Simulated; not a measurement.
# YNi, a composed functional: a self-consistent calculation at fixed positions

Program: an electronic-structure code (development build), plane waves with its own PAW datasets. The cell is a known structure type with other elements put in, at an estimated volume. It was generated, and needn't be a real material.

## Input

Lengths are in Å, energies in eV and positions fractional. Keys for the starting density, mixing and convergence are left out.

```yaml
crystal:
  lattice:
    - [3.47230764, 0.0, 0.0]
    - [0.0, 3.47230764, 0.0]
    - [0.0, 0.0, 3.47230764]
  atoms:
    - { symbol: "Y", position: [0.0, 0.0, 0.0] }
    - { symbol: Ni, position: [0.5, 0.5, 0.5], spin: 2.0 }
kpoints:
  mp_grid: { grid: [5, 5, 5], shift: [0, 0, 0] }
magnetization:
  spin_polarized: true
scf:
  occupations: { method: fermi_dirac, width: 0.0975 }
hamiltonian:
  pseudopotentials: { kind: paw }
  xc:
    exchange: hjs_pbesol
    correlation: pbesol
    exx: { coeff: 0.296, omega: 0.188 }
basis:
  ecutwfc: 420
```

## Result

- Free energy: -9630.7829 eV per cell, -4815.3915 eV per atom (its zero depends on the PAW datasets)
- Energy extrapolated to zero smearing: -9630.7769 eV per cell
- Valence electrons: 29
- k-points at the start of the run: 10
- Spin: collinear
- Total spin moment of the cell: about 1.0 μB

Electrons near each atom are the smooth valence density's integral over a sphere (radii in Å: Y 1.40, Ni 1.38). The spheres may overlap, only waves up to 11 Å⁻¹ are summed, and the values aren't ionic charges. The spin moments are the program's own, from other spheres that don't overlap.

| Atom | Electrons | Spin moment, μB |
|---|---|---|
| Y 1 | 8.82 | -0.06 |
| Ni 2 | 17.32 | 1.24 |

Long-wave Fourier components of the smooth valence density, as the integral over the cell of the density times exp(-iG·r), in electrons:

| h k l | d, Å | Re | Im |
|---|---|---|---|
| 0 0 1 | 3.472 | -8.44 | 0.00 |
| 0 1 0 | 3.472 | -8.44 | 0.00 |
| 1 0 0 | 3.472 | -8.44 | 0.00 |
| 0 1 1 | 2.455 | 16.1 | 0.00 |
| 0 1 -1 | 2.455 | 16.1 | 0.00 |
| 1 0 1 | 2.455 | 16.1 | 0.00 |
| 1 0 -1 | 2.455 | 16.1 | 0.00 |
| 1 1 0 | 2.455 | 16.1 | 0.00 |
| 1 -1 0 | 2.455 | 16.1 | 0.00 |
| 1 1 1 | 2.005 | -7.47 | 0.00 |
| 1 1 -1 | 2.005 | -7.47 | 0.00 |
| 1 -1 1 | 2.005 | -7.47 | 0.00 |
| 1 -1 -1 | 2.005 | -7.47 | 0.00 |
| 0 0 2 | 1.736 | 11.2 | 0.00 |

A later search on this cell and these settings reached a state 26 meV per atom lower, so the state above isn't the ground state.
